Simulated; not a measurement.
# Cu2I2, r2SCAN: a self-consistent calculation at fixed positions

Program: an electronic-structure code (development build), plane waves with its own PAW datasets. The cell is a crystal's, with a point defect. It was generated, and needn't be a real material.

## Input

Lengths are in Å, energies in eV and positions fractional. Keys for the starting density, mixing and convergence are left out.

```yaml
crystal:
  lattice:
    - [-2.940128, -0.046623, 2.989439]
    - [2.956036, 0.035065, 3.005347]
    - [0.081688, 5.921211, -0.011558]
  atoms:
    - { symbol: Cu, position: [0.011091, 0.997255, 0.002009] }
    - { symbol: I, position: [0.498189, 0.505413, 0.496591] }
    - { symbol: I, position: [0.989207, 0.492039, 0.245856] }
    - { symbol: Cu, position: [0.489831, 0.991973, 0.747327] }
kpoints:
  mp_grid: { grid: [4, 4, 3], shift: [0.5, 0.5, 0.0] }
magnetization:
  spin_polarized: false
scf:
  occupations: { method: gaussian, width: 0.0101 }
  lower_state_search: "off"
hamiltonian:
  pseudopotentials: { kind: paw }
  xc: r2scan
basis:
  ecutwfc: 500
```

## Result

- Free energy: -28312.6255 eV per cell, -7078.1564 eV per atom (its zero depends on the PAW datasets)
- Energy extrapolated to zero smearing: -28312.6253 eV per cell
- Valence electrons: 72
- k-points at the start of the run: 24
- Spin: not polarised

Electrons near each atom are the smooth valence density's integral over a sphere (radii in Å: Cu 1.40, I 1.40). The spheres may overlap, only waves up to 11 Å⁻¹ are summed, and the values aren't ionic charges.

| Atom | Electrons |
|---|---|
| Cu 1 | 18.44 |
| I 2 | 15.39 |
| I 3 | 15.39 |
| Cu 4 | 18.41 |

Long-wave Fourier components of the smooth valence density, as its integral over the cell times exp(-iG·r), in electrons:

| h k l | d, Å | Re | Im |
|---|---|---|---|
| 0 0 1 | 5.920 | 3.26 | 2.65 |
| 0 1 0 | 4.214 | 7.51 | 0.91 |
| 1 0 0 | 4.192 | -0.04 | -1.50 |
| 0 1 1 | 3.461 | 24.8 | 26.5 |
| 1 0 -1 | 3.458 | 25.4 | 25.6 |
| 0 1 -1 | 3.406 | 27.2 | -26.6 |
| 1 0 1 | 3.385 | 28.6 | -27.2 |
| 1 1 0 | 2.997 | 0.14 | -3.86 |
| 0 0 2 | 2.960 | 0.01 | -0.93 |
| 1 -1 0 | 2.947 | -0.06 | -1.18 |
| 1 1 -1 | 2.678 | 4.21 | 4.55 |
| 1 1 1 | 2.670 | 5.21 | -5.59 |
| 1 -1 -1 | 2.668 | 4.66 | 3.49 |
| 1 -1 1 | 2.610 | 4.76 | -6.73 |

This state isn't known to be the ground state.
